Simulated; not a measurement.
# NCuLi, PBE0: a self-consistent calculation at fixed positions

Program: an electronic-structure code (development build), plane waves with its own PAW datasets. The cell is a known structure type with other elements put in, then strained and with its atoms displaced. It was generated, and needn't be a real material.

## Input

Lengths are in Å, energies in eV and positions fractional. Keys for the starting density, mixing and convergence are left out.

```yaml
crystal:
  lattice:
    - [-0.02556, 2.444317, 2.46302]
    - [2.387877, 0.030082, 2.407378]
    - [2.393667, 2.394465, 0.024292]
  atoms:
    - { symbol: "N", position: [0.989721, 0.025137, 0.001255] }
    - { symbol: Cu, position: [0.732059, 0.755998, 0.767089], spin: 1.0 }
    - { symbol: Li, position: [0.236854, 0.275084, 0.257916] }
kpoints:
  mp_grid: { grid: [4, 4, 4], shift: [0, 0, 0] }
magnetization:
  spin_polarized: true
scf:
  occupations: { method: fermi_dirac }
hamiltonian:
  pseudopotentials: { kind: paw }
  xc: pbe0
basis:
  ecutwfc: 420
```

## Result

The hybrid ran on the mesh above. Its free energy and density were then corrected to a 6×7×6 mesh, by adding the change that a PBE run showed between the two meshes.

- Free energy: -7211.9941 eV per cell, -2403.9980 eV per atom (its zero depends on the PAW datasets)
- Valence electrons: 27
- k-points at the start of the run: 36
- Spin: collinear
- Total spin moment of the cell: about 0.4 μB

Electrons near each atom are the smooth valence density's integral over a sphere (radii in Å: N 1.02, Cu 1.40, Li 1.40). The spheres may overlap, only waves up to 11 Å⁻¹ are summed, and the values aren't ionic charges. The spin moments are the program's own, from other spheres that don't overlap.

| Atom | Electrons | Spin moment, μB |
|---|---|---|
| N 1 | 4.78 | 0.23 |
| Cu 2 | 18.91 | 0.17 |
| Li 3 | 3.81 | 0.00 |

Long-wave Fourier components of the smooth valence density, as its integral over the cell times exp(-iG·r), in electrons:

| h k l | d, Å | Re | Im |
|---|---|---|---|
| 1 0 0 | 2.833 | 1.81 | 12.5 |
| 1 1 1 | 2.794 | 2.97 | -12.6 |
| 0 0 1 | 2.756 | 4.57 | 12.1 |
| 0 1 0 | 2.748 | 3.36 | 11.7 |
| 1 1 0 | 2.422 | -12.0 | -1.11 |
| 0 1 1 | 2.403 | -11.8 | 1.78 |
| 1 0 1 | 2.403 | -12.0 | 0.03 |
| 2 1 1 | 1.735 | 12.9 | 0.70 |
| 1 0 -1 | 1.717 | 12.5 | 2.46 |
| 1 -1 0 | 1.706 | 12.5 | 2.11 |
| 1 2 1 | 1.695 | 12.5 | -1.41 |
| 1 1 2 | 1.693 | 12.4 | -1.75 |
| 0 1 -1 | 1.678 | 12.4 | 0.34 |
| 2 1 0 | 1.478 | 2.50 | -7.16 |

This state isn't known to be the ground state.
